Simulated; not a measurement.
# Rb2Pb2F6, a composed functional: a self-consistent calculation at fixed positions

Program: an electronic-structure code (development build), plane waves with its own PAW datasets. The cell is a known structure type with other elements put in, at an estimated volume. It was generated, and needn't be a real material.

## Input

Lengths are in Å, energies in eV and positions fractional. Keys for the starting density, mixing and convergence are left out.

```yaml
crystal:
  lattice:
    - [3.433227, 1.982173, 5.386471]
    - [-3.433227, 1.982173, 5.386471]
    - [0.0, -3.964356, 5.386471]
  atoms:
    - { symbol: Rb, position: [0.2428, 0.2428, 0.2428] }
    - { symbol: Rb, position: [0.7428, 0.7428, 0.7428] }
    - { symbol: Pb, position: [0.9924, 0.9924, 0.9924] }
    - { symbol: Pb, position: [0.4924, 0.4924, 0.4924] }
    - { symbol: F, position: [0.7819, 0.6854, 0.2827] }
    - { symbol: F, position: [0.2827, 0.7819, 0.6854] }
    - { symbol: F, position: [0.6854, 0.2827, 0.7819] }
    - { symbol: F, position: [0.7827, 0.1854, 0.2819] }
    - { symbol: F, position: [0.1854, 0.2819, 0.7827] }
    - { symbol: F, position: [0.2819, 0.7827, 0.1854] }
kpoints:
  mp_grid: { grid: [3, 3, 3], shift: [0.5, 0.5, 0.5] }
magnetization:
  spin_polarized: false
scf:
  occupations: { method: methfessel_paxton, width: 0.0737 }
  lower_state_search: "off"
hamiltonian:
  pseudopotentials: { kind: paw }
  xc:
    exchange: { pbe: { weight: 1.0, kappa: 1.204, mu: 0.1534 } }
    correlation: pbe
basis:
  ecutwfc: 420
```

## Result

- Free energy: -34880.4779 eV per cell, -3488.0478 eV per atom (its zero depends on the PAW datasets)
- Energy extrapolated to zero smearing: -34880.4779 eV per cell
- Valence electrons: 88
- k-points at the start of the run: 6
- Spin: not polarised

Electrons near each atom are the smooth valence density's integral over a sphere (radii in Å: Rb 1.40, Pb 1.40, F 0.96). The spheres may overlap, only waves up to 11 Å⁻¹ are summed, and the values aren't ionic charges.

| Atom | Electrons |
|---|---|
| Rb 1 | 7.44 |
| Rb 2 | 7.44 |
| Pb 3 | 11.84 |
| Pb 4 | 11.84 |
| F 5 | 6.67 |
| F 6 | 6.67 |
| F 7 | 6.67 |
| F 8 | 6.67 |
| F 9 | 6.67 |
| F 10 | 6.67 |

Long-wave Fourier components of the smooth valence density, as the integral over the cell of the density times exp(-iG·r), in electrons:

| h k l | d, Å | Re | Im |
|---|---|---|---|
| 0 1 1 | 4.789 | 20.2 | -4.34 |
| 1 1 0 | 4.789 | 20.2 | -4.34 |
| 1 0 1 | 4.789 | 20.2 | -4.34 |
| 1 0 -1 | 3.433 | 14.8 | 0.00 |
| 1 -1 0 | 3.433 | 14.8 | 0.00 |
| 0 1 -1 | 3.433 | 14.8 | 0.00 |
| 1 2 1 | 3.342 | 14.7 | 0.31 |
| 2 1 1 | 3.342 | 14.7 | 0.31 |
| 1 1 2 | 3.342 | 14.7 | 0.31 |
| 0 2 1 | 2.895 | -12.4 | -0.02 |
| 2 0 1 | 2.895 | 12.4 | 0.02 |
| 2 1 0 | 2.895 | -12.4 | -0.02 |
| 0 1 2 | 2.895 | 12.4 | 0.02 |
| 1 0 2 | 2.895 | -12.4 | -0.02 |

This state isn't known to be the ground state.
